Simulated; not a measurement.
# Au2Si2Ce, PBE: a self-consistent calculation at fixed positions

Program: an electronic-structure code (development build), plane waves with its own PAW datasets. The cell is disordered. It was generated, and needn't be a real material.

## Input

Lengths are in Å, energies in eV and positions fractional. Keys for the starting density, mixing and convergence are left out.

```yaml
crystal:
  lattice:
    - [4.701639, -0.129574, -0.441996]
    - [-0.330991, 4.633795, 0.165325]
    - [0.739665, 0.174107, 4.287777]
  atoms:
    - { symbol: Au, position: [0.728317, 0.900197, 0.031946] }
    - { symbol: Au, position: [0.227874, 0.019375, 0.16077] }
    - { symbol: Si, position: [0.608688, 0.409843, 0.257506] }
    - { symbol: Si, position: [0.449565, 0.052875, 0.632363] }
    - { symbol: Ce, position: [0.105599, 0.509049, 0.728581] }
kpoints:
  mp_grid: { grid: [4, 4, 4], shift: [0.0, 0.0, 0.0] }
magnetization:
  spin_polarized: false
scf:
  occupations: { method: fermi_dirac }
  lower_state_search: "off"
hamiltonian:
  pseudopotentials: { kind: paw }
  xc: pbe
basis:
  ecutwfc: 420
```

## Result

- Free energy: -34146.0457 eV per cell, -6829.2091 eV per atom (its zero depends on the PAW datasets)
- Energy extrapolated to zero smearing: -34145.9520 eV per cell
- Valence electrons: 58
- k-points at the start of the run: 36
- Spin: not polarised

Electrons near each atom are the smooth valence density's integral over a sphere (radii in Å: Au 1.40, Si 1.40, Ce 1.40). The spheres may overlap, only waves up to 11 Å⁻¹ are summed, and the values aren't ionic charges.

| Atom | Electrons |
|---|---|
| Au 1 | 18.29 |
| Au 2 | 18.36 |
| Si 3 | 3.58 |
| Si 4 | 3.93 |
| Ce 5 | 9.40 |

Long-wave Fourier components of the smooth valence density, as the integral over the cell of the density times exp(-iG·r), in electrons:

| h k l | d, Å | Re | Im |
|---|---|---|---|
| 1 0 0 | 4.684 | 2.11 | -4.07 |
| 0 1 0 | 4.613 | 20.1 | 5.53 |
| 0 0 1 | 4.331 | 19.9 | -8.86 |
| 1 -1 0 | 3.477 | 4.22 | -0.25 |
| 1 0 1 | 3.320 | -3.97 | 9.43 |
| 0 1 1 | 3.276 | 15.9 | -8.88 |
| 1 1 0 | 3.124 | -11.8 | -0.26 |
| 1 0 -1 | 3.056 | 3.40 | 3.26 |
| 0 1 -1 | 3.051 | 16.0 | 21.0 |
| 1 -1 1 | 2.722 | -2.16 | -3.22 |
| 1 -1 -1 | 2.701 | 16.3 | 10.7 |
| 1 1 1 | 2.668 | -16.0 | -1.19 |
| 1 1 -1 | 2.418 | 2.73 | 3.05 |
| 2 0 0 | 2.342 | -16.2 | -7.43 |

This state isn't known to be the ground state. Spin polarisation was switched off, and a magnetic state may lie much lower.
